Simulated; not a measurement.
# Rb3Au3Sb2, a composed functional: a self-consistent calculation at fixed positions

Program: an electronic-structure code (development build), plane waves with its own PAW datasets. The cell is strained, with displaced atoms. It was generated, and needn't be a real material.

## Input

Lengths are in Å, energies in eV and positions fractional. Keys for the starting density, mixing and convergence are left out.

```yaml
crystal:
  lattice:
    - [3.150561, 5.752523, 0.202504]
    - [-3.264011, 5.818023, 0.17243]
    - [-3.192446, 2.20408, 7.592294]
  atoms:
    - { symbol: Rb, position: [0.501877, 0.997052, 0.513573] }
    - { symbol: Rb, position: [0.086033, 0.836472, 0.238182] }
    - { symbol: Rb, position: [0.918698, 0.171196, 0.753681] }
    - { symbol: Au, position: [0.509824, 0.498287, 0.000621] }
    - { symbol: Au, position: [0.000504, 0.497618, 0.999871] }
    - { symbol: Au, position: [0.495002, 0.007748, 0.009779] }
    - { symbol: Sb, position: [0.255988, 0.491319, 0.747675] }
    - { symbol: Sb, position: [0.752108, 0.500009, 0.258618] }
kpoints:
  mp_grid: { grid: [4, 4, 3], shift: [0.5, 0.5, 0.0] }
magnetization:
  spin_polarized: false
scf:
  occupations: { method: fermi_dirac }
  lower_state_search: "off"
hamiltonian:
  pseudopotentials: { kind: paw }
  xc:
    exchange: { pbe: { weight: 1.0, kappa: 0.544, mu: 0.2749 } }
    correlation: lda
basis:
  ecutwfc: 420
```

## Result

- Free energy: -63087.8845 eV per cell, -7885.9856 eV per atom (its zero depends on the PAW datasets)
- Energy extrapolated to zero smearing: -63087.8842 eV per cell
- Valence electrons: 114
- k-points at the start of the run: 24
- Spin: not polarised

Electrons near each atom are the smooth valence density's integral over a sphere (radii in Å: Rb 1.40, Au 1.40, Sb 1.40). The spheres may overlap, only waves up to 11 Å⁻¹ are summed, and the values aren't ionic charges.

| Atom | Electrons |
|---|---|
| Rb 1 | 7.43 |
| Rb 2 | 7.47 |
| Rb 3 | 7.47 |
| Au 4 | 17.78 |
| Au 5 | 17.88 |
| Au 6 | 17.89 |
| Sb 7 | 13.26 |
| Sb 8 | 13.24 |

Long-wave Fourier components of the smooth valence density, as its integral over the cell times exp(-iG·r), in electrons:

| h k l | d, Å | Re | Im |
|---|---|---|---|
| 0 0 1 | 7.533 | 44.8 | -0.45 |
| 0 1 1 | 5.517 | -9.55 | -1.68 |
| 1 1 0 | 5.511 | -11.7 | -1.25 |
| 1 0 0 | 5.449 | -11.6 | 0.36 |
| 1 1 1 | 5.283 | -27.2 | 0.01 |
| 0 1 0 | 5.013 | -27.4 | -1.87 |
| 1 0 -1 | 4.911 | -26.5 | -0.28 |
| 1 0 1 | 4.044 | 7.91 | -0.24 |
| 0 1 2 | 4.043 | 8.11 | -4.01 |
| 1 1 -1 | 3.914 | 7.71 | -0.17 |
| 0 0 2 | 3.766 | 15.1 | -2.39 |
| 1 1 2 | 3.677 | -25.1 | 1.58 |
| 0 1 -1 | 3.492 | -26.1 | -0.28 |
| 1 0 -2 | 3.440 | -23.8 | -1.58 |

This state isn't known to be the ground state.
